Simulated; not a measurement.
# C4K2Cu2, PBE: a self-consistent calculation at fixed positions

Program: an electronic-structure code (development build), plane waves with its own PAW datasets. The cell matches entry 1536164 of the Crystallography Open Database, at 1.001 times its volume per atom.

## Input

Lengths are in Å, energies in eV and positions fractional. Keys for the starting density, mixing and convergence are left out.

```yaml
crystal:
  lattice:
    - [4.91174, 0.0, 0.0]
    - [0.0, 4.91174, 0.0]
    - [0.0, 0.0, 7.610806]
  atoms:
    - { symbol: C, position: [0.1223, 0.5, 0.5] }
    - { symbol: C, position: [0.5, 0.1223, 0.0] }
    - { symbol: C, position: [0.8777, 0.5, 0.5] }
    - { symbol: C, position: [0.5, 0.8777, 0.0] }
    - { symbol: K, position: [0.0, 0.0, 0.25] }
    - { symbol: K, position: [0.0, 0.0, 0.75] }
    - { symbol: Cu, position: [0.5, 0.5, 0.0] }
    - { symbol: Cu, position: [0.5, 0.5, 0.5] }
kpoints:
  mp_grid: { grid: [4, 4, 3], shift: [0.0, 0.0, 0.0] }
magnetization:
  spin_polarized: false
scf:
  occupations: { method: fermi_dirac }
  lower_state_search: "off"
hamiltonian:
  pseudopotentials: { kind: paw }
  xc: pbe
basis:
  ecutwfc: 420
```

## Result

- Free energy: -17327.2874 eV per cell, -2165.9109 eV per atom (its zero depends on the PAW datasets)
- Energy extrapolated to zero smearing: -17327.2874 eV per cell
- Valence electrons: 72
- k-points at the start of the run: 12
- Spin: not polarised

Electrons near each atom are the smooth valence density's integral over a sphere (radii in Å: C 1.06, K 1.40, Cu 1.40). The spheres may overlap, only waves up to 11 Å⁻¹ are summed, and the values aren't ionic charges.

| Atom | Electrons |
|---|---|
| C 1 | 4.45 |
| C 2 | 4.45 |
| C 3 | 4.45 |
| C 4 | 4.45 |
| K 5 | 7.75 |
| K 6 | 7.75 |
| Cu 7 | 18.93 |
| Cu 8 | 18.93 |

Long-wave Fourier components of the smooth valence density, as its integral over the cell times exp(-iG·r), in electrons:

| h k l | d, Å | Re | Im |
|---|---|---|---|
| 0 1 0 | 4.912 | -22.2 | 0.00 |
| 1 0 0 | 4.912 | -22.2 | 0.00 |
| 0 1 1 | 4.127 | 10.7 | 0.00 |
| 0 1 -1 | 4.127 | 10.7 | 0.00 |
| 1 0 1 | 4.127 | -10.7 | 0.00 |
| 1 0 -1 | 4.127 | -10.7 | 0.00 |
| 0 0 2 | 3.805 | 31.4 | 0.00 |
| 1 1 0 | 3.473 | 34.4 | 0.00 |
| 1 -1 0 | 3.473 | 34.4 | 0.00 |
| 0 1 2 | 3.008 | -40.6 | 0.00 |
| 0 1 -2 | 3.008 | -40.6 | 0.00 |
| 1 0 2 | 3.008 | -40.6 | 0.00 |
| 1 0 -2 | 3.008 | -40.6 | 0.00 |
| 1 1 2 | 2.565 | 12.7 | 0.00 |

This state isn't known to be the ground state.
